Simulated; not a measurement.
# HgS4Cd, revPBE: a self-consistent calculation at fixed positions

Program: an electronic-structure code (development build), plane waves with its own PAW datasets. The cell is disordered. It was generated, and needn't be a real material.

## Input

Lengths are in Å, energies in eV and positions fractional. Keys for the starting density, mixing and convergence are left out.

```yaml
crystal:
  lattice:
    - [6.368996, -0.212464, -0.251927]
    - [-0.136357, 6.301928, -0.525448]
    - [0.100918, 0.902589, 7.159303]
  atoms:
    - { symbol: Hg, position: [0.800331, 0.271915, 0.259144] }
    - { symbol: S, position: [0.747663, 0.140302, 0.765594] }
    - { symbol: S, position: [0.289572, 0.166203, 0.017227] }
    - { symbol: S, position: [0.42665, 0.697842, 0.237917] }
    - { symbol: S, position: [0.300185, 0.249275, 0.51616] }
    - { symbol: Cd, position: [0.064205, 0.65983, 0.807519] }
kpoints:
  mp_grid: { grid: [3, 3, 3], shift: [0.0, 0.5, 0.5] }
magnetization:
  spin_polarized: false
scf:
  occupations: { method: fermi_dirac, width: 0.012 }
  lower_state_search: "off"
hamiltonian:
  pseudopotentials: { kind: paw }
  xc: revpbe
basis:
  ecutwfc: 420
```

## Result

- Free energy: -25693.0772 eV per cell, -4282.1795 eV per atom (its zero depends on the PAW datasets)
- Energy extrapolated to zero smearing: -25693.0737 eV per cell
- Valence electrons: 64
- k-points at the start of the run: 14
- Spin: not polarised

Electrons near each atom are the smooth valence density's integral over a sphere (radii in Å: Hg 1.40, S 1.32, Cd 1.40). The spheres may overlap, only waves up to 11 Å⁻¹ are summed, and the values aren't ionic charges.

| Atom | Electrons |
|---|---|
| Hg 1 | 18.33 |
| S 2 | 4.76 |
| S 3 | 4.72 |
| S 4 | 4.75 |
| S 5 | 4.73 |
| Cd 6 | 18.34 |

Long-wave Fourier components of the smooth valence density, as its integral over the cell times exp(-iG·r), in electrons:

| h k l | d, Å | Re | Im |
|---|---|---|---|
| 0 0 1 | 7.208 | 6.31 | -1.15 |
| 1 0 0 | 6.367 | 14.6 | 3.05 |
| 0 1 0 | 6.312 | -7.91 | -10.9 |
| 0 1 1 | 4.847 | -22.6 | 4.26 |
| 1 0 -1 | 4.838 | -10.2 | -16.0 |
| 1 0 1 | 4.708 | 20.3 | 9.92 |
| 0 1 -1 | 4.656 | 20.9 | 8.64 |
| 1 -1 0 | 4.599 | -26.2 | -3.79 |
| 1 1 0 | 4.374 | 9.85 | 8.86 |
| 1 -1 -1 | 3.967 | -16.8 | -4.67 |
| 1 -1 1 | 3.794 | 7.03 | -3.56 |
| 1 1 1 | 3.755 | -26.4 | -11.5 |
| 1 1 -1 | 3.724 | 24.0 | 18.9 |
| 0 0 2 | 3.604 | -25.3 | 10.3 |

This state isn't known to be the ground state.
